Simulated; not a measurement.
# Y2B4Ru6, r2SCAN: a self-consistent calculation at fixed positions

Program: an electronic-structure code (development build), plane waves with its own PAW datasets. The cell is a slab in vacuum. It was generated, and needn't be a real material.

## Input

Lengths are in Å, energies in eV and positions fractional. Keys for the starting density, mixing and convergence are left out.

```yaml
crystal:
  lattice:
    - [5.310136, 0.0, 0.0]
    - [-2.673377, -5.442418, 0.0]
    - [0.0, 0.0, 21.22229773]
  atoms:
    - { symbol: "Y", position: [0.039319, 0.005901, 0.40563143] }
    - { symbol: "Y", position: [0.831001, 0.626259, 0.51890207] }
    - { symbol: B, position: [0.581267, 0.174754, 0.43784387] }
    - { symbol: B, position: [0.447743, 0.879579, 0.55901812] }
    - { symbol: B, position: [0.202775, 0.447717, 0.47527349] }
    - { symbol: B, position: [0.048762, 0.126256, 0.59947787] }
    - { symbol: Ru, position: [0.410064, 0.791915, 0.46921323] }
    - { symbol: Ru, position: [0.266499, 0.515685, 0.57406472] }
    - { symbol: Ru, position: [0.983341, 0.429948, 0.40052214] }
    - { symbol: Ru, position: [0.827777, 0.166243, 0.51757427] }
    - { symbol: Ru, position: [0.48902, 0.437441, 0.40634812] }
    - { symbol: Ru, position: [0.289365, 0.151268, 0.52116542] }
kpoints:
  mp_grid: { grid: [4, 4, 1], shift: [0.0, 0.5, 0.0] }
magnetization:
  spin_polarized: false
scf:
  occupations: { method: fermi_dirac }
  lower_state_search: "off"
hamiltonian:
  pseudopotentials: { kind: paw }
  xc: r2scan
efield:
  axis: 3
  dipole_correction: true
basis:
  ecutwfc: 500
```

## Result

- Free energy: -43684.1668 eV per cell, -3640.3472 eV per atom (its zero depends on the PAW datasets)
- Energy extrapolated to zero smearing: -43683.9829 eV per cell
- Valence electrons: 130
- k-points at the start of the run: 8
- Spin: not polarised

Electrons near each atom are the smooth valence density's integral over a sphere (radii in Å: Y 1.40, B 1.15, Ru 1.40). The spheres may overlap, only waves up to 11 Å⁻¹ are summed, and the values aren't ionic charges.

| Atom | Electrons |
|---|---|
| Y 1 | 9.07 |
| Y 2 | 9.00 |
| B 3 | 3.22 |
| B 4 | 3.11 |
| B 5 | 3.83 |
| B 6 | 2.65 |
| Ru 7 | 15.89 |
| Ru 8 | 15.56 |
| Ru 9 | 15.48 |
| Ru 10 | 15.75 |
| Ru 11 | 15.53 |
| Ru 12 | 15.67 |

Long-wave Fourier components of the smooth valence density, as the integral over the cell of the density times exp(-iG·r), in electrons:

| h k l | d, Å | Re | Im |
|---|---|---|---|
| 0 0 1 | 21.222 | -117 | -13.6 |
| 0 0 2 | 10.611 | 85.2 | 20.1 |
| 0 0 3 | 7.074 | -45.3 | -16.1 |
| 0 1 0 | 5.442 | -15.4 | -16.8 |
| 0 0 4 | 5.306 | 11.2 | 3.77 |
| 0 1 1 | 5.272 | 8.50 | 19.9 |
| 0 1 -1 | 5.272 | 14.4 | 8.97 |
| 0 1 2 | 4.843 | 2.37 | -16.6 |
| 0 1 -2 | 4.843 | -4.88 | -0.45 |
| 1 -1 0 | 4.779 | -0.08 | 16.8 |
| 1 0 0 | 4.766 | 0.51 | -18.0 |
| 1 -1 1 | 4.662 | -3.74 | -15.5 |
| 1 -1 -1 | 4.662 | 5.83 | -14.8 |
| 1 0 1 | 4.650 | 4.70 | 14.9 |

This state isn't known to be the ground state.
